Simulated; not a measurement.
# Br2F6Rb2Sn2, PBE: a self-consistent calculation at fixed positions

Program: an electronic-structure code (development build), plane waves with its own PAW datasets. The cell is a known structure type with other elements put in, at an estimated volume. It was generated, and needn't be a real material.

## Input

Lengths are in Å, energies in eV and positions fractional. Keys for the starting density, mixing and convergence are left out.

```yaml
crystal:
  lattice:
    - [7.786267, 0.0, 0.0]
    - [-1.06098, 4.358918, 0.0]
    - [-3.066286, -2.43106, 8.085312]
  atoms:
    - { symbol: Br, position: [0.7687, 0.4343, 0.0704] }
    - { symbol: Br, position: [0.2313, 0.5657, 0.9296] }
    - { symbol: F, position: [0.435, 0.403, 0.32] }
    - { symbol: F, position: [0.565, 0.597, 0.68] }
    - { symbol: Rb, position: [0.6864, 0.0097, 0.3447] }
    - { symbol: Rb, position: [0.3136, 0.9903, 0.6553] }
    - { symbol: Sn, position: [0.1626, 0.3091, 0.2099] }
    - { symbol: Sn, position: [0.8374, 0.6909, 0.7901] }
    - { symbol: F, position: [0.125, 0.306, 0.415] }
    - { symbol: F, position: [0.875, 0.694, 0.585] }
    - { symbol: F, position: [0.236, 0.764, 0.301] }
    - { symbol: F, position: [0.764, 0.236, 0.699] }
kpoints:
  mp_grid: { grid: [3, 4, 3], shift: [0.5, 0.0, 0.0] }
magnetization:
  spin_polarized: false
scf:
  occupations: { method: cold, width: 0.1061 }
  lower_state_search: "off"
hamiltonian:
  pseudopotentials: { kind: paw }
  xc: pbe
basis:
  ecutwfc: 420
```

## Result

- Free energy: -29007.3029 eV per cell, -2417.2752 eV per atom (its zero depends on the PAW datasets)
- Energy extrapolated to zero smearing: -29007.3029 eV per cell
- Valence electrons: 102
- k-points at the start of the run: 19
- Spin: not polarised

Electrons near each atom are the smooth valence density's integral over a sphere (radii in Å: Br 1.40, F 0.96, Rb 1.40, Sn 1.40). The spheres may overlap, only waves up to 11 Å⁻¹ are summed, and the values aren't ionic charges.

| Atom | Electrons |
|---|---|
| Br 1 | 6.01 |
| Br 2 | 6.01 |
| F 3 | 6.74 |
| F 4 | 6.74 |
| Rb 5 | 7.45 |
| Rb 6 | 7.45 |
| Sn 7 | 12.58 |
| Sn 8 | 12.58 |
| F 9 | 6.71 |
| F 10 | 6.71 |
| F 11 | 6.74 |
| F 12 | 6.74 |

Long-wave Fourier components of the smooth valence density, as its integral over the cell times exp(-iG·r), in electrons:

| h k l | d, Å | Re | Im |
|---|---|---|---|
| 0 0 1 | 8.085 | -13.1 | 0.00 |
| 1 0 0 | 6.926 | 6.62 | 0.00 |
| 1 0 -1 | 6.777 | 30.4 | 0.00 |
| 1 0 1 | 4.449 | -21.5 | 0.00 |
| 1 0 -2 | 4.332 | -3.77 | 0.00 |
| 0 1 -1 | 4.240 | 12.9 | 0.00 |
| 1 -1 0 | 4.230 | 7.65 | 0.00 |
| 0 1 0 | 4.174 | -17.3 | 0.00 |
| 0 0 2 | 4.043 | -27.5 | 0.00 |
| 1 -1 1 | 3.821 | 17.2 | 0.00 |
| 2 0 -1 | 3.781 | 17.2 | 0.00 |
| 1 -1 -1 | 3.679 | -24.2 | 0.00 |
| 2 0 0 | 3.463 | -25.3 | 0.00 |
| 0 1 -2 | 3.441 | 3.18 | 0.00 |

This state isn't known to be the ground state.
